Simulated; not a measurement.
# Rh4C8Ce4, a composed functional: a self-consistent calculation at fixed positions

Program: an electronic-structure code (development build), plane waves with its own PAW datasets. The cell is a slab in vacuum. It was generated, and needn't be a real material.

## Input

Lengths are in Å, energies in eV and positions fractional. Keys for the starting density, mixing and convergence are left out.

```yaml
crystal:
  lattice:
    - [15.701705, 0.0, 0.0]
    - [0.236802, -3.883272, 0.0]
    - [0.0, 0.0, 19.82371109]
  atoms:
    - { symbol: Rh, position: [0.587975, 0.199688, 0.52803103] }
    - { symbol: Rh, position: [0.336045, 0.151785, 0.47287506] }
    - { symbol: Rh, position: [0.089601, 0.864754, 0.47050977] }
    - { symbol: Rh, position: [0.83983, 0.869666, 0.53151478] }
    - { symbol: C, position: [0.455755, 0.210493, 0.52853921] }
    - { symbol: C, position: [0.20737, 0.176164, 0.47002551] }
    - { symbol: C, position: [0.963488, 0.849746, 0.46801788] }
    - { symbol: C, position: [0.709325, 0.915591, 0.53102994] }
    - { symbol: C, position: [0.629844, 0.710955, 0.52988464] }
    - { symbol: C, position: [0.380422, 0.211595, 0.56660666] }
    - { symbol: C, position: [0.129725, 0.388238, 0.47285639] }
    - { symbol: C, position: [0.886443, 0.865184, 0.43167976] }
    - { symbol: Ce, position: [0.98255, 0.403711, 0.56985062] }
    - { symbol: Ce, position: [0.754244, 0.336545, 0.43093995] }
    - { symbol: Ce, position: [0.500173, 0.653069, 0.42877945] }
    - { symbol: Ce, position: [0.245709, 0.719386, 0.57122055] }
kpoints:
  mp_grid: { grid: [2, 5, 1], shift: [0.5, 0.5, 0.0] }
magnetization:
  spin_polarized: false
scf:
  occupations: { method: fermi_dirac }
  lower_state_search: "off"
hamiltonian:
  pseudopotentials: { kind: paw }
  xc: { exchange: rpw86, correlation: pbe }
efield:
  axis: 3
  dipole_correction: true
basis:
  ecutwfc: 420
```

## Result

- Free energy: -54347.2116 eV per cell, -3396.7007 eV per atom (its zero depends on the PAW datasets)
- Energy extrapolated to zero smearing: -54346.5655 eV per cell
- Valence electrons: 148
- k-points at the start of the run: 5
- Spin: not polarised

Electrons near each atom are the smooth valence density's integral over a sphere (radii in Å: Rh 1.40, C 1.06, Ce 1.40). The spheres may overlap, only waves up to 11 Å⁻¹ are summed, and the values aren't ionic charges.

| Atom | Electrons |
|---|---|
| Rh 1 | 16.56 |
| Rh 2 | 16.46 |
| Rh 3 | 16.59 |
| Rh 4 | 16.39 |
| C 5 | 4.04 |
| C 6 | 4.02 |
| C 7 | 4.07 |
| C 8 | 3.90 |
| C 9 | 3.91 |
| C 10 | 3.98 |
| C 11 | 4.08 |
| C 12 | 3.93 |
| Ce 13 | 9.27 |
| Ce 14 | 9.24 |
| Ce 15 | 9.26 |
| Ce 16 | 9.24 |

Long-wave Fourier components of the smooth valence density, as its integral over the cell times exp(-iG·r), in electrons:

| h k l | d, Å | Re | Im |
|---|---|---|---|
| 0 0 1 | 19.824 | -139 | 0.33 |
| 1 0 0 | 15.673 | 0.98 | 0.65 |
| 1 0 1 | 12.294 | -0.23 | 1.82 |
| 1 0 -1 | 12.294 | -1.48 | -2.81 |
| 0 0 2 | 9.912 | 115 | -0.60 |
| 1 0 2 | 8.377 | 1.52 | -2.65 |
| 1 0 -2 | 8.377 | -0.52 | 2.83 |
| 2 0 0 | 7.836 | -0.10 | 1.80 |
| 2 0 1 | 7.288 | -0.84 | -1.73 |
| 2 0 -1 | 7.288 | 1.18 | -0.51 |
| 0 0 3 | 6.608 | -82.3 | 0.78 |
| 2 0 2 | 6.147 | 1.49 | 0.19 |
| 2 0 -2 | 6.147 | -2.13 | -1.80 |
| 1 0 3 | 6.089 | -5.82 | 1.11 |

This state isn't known to be the ground state.
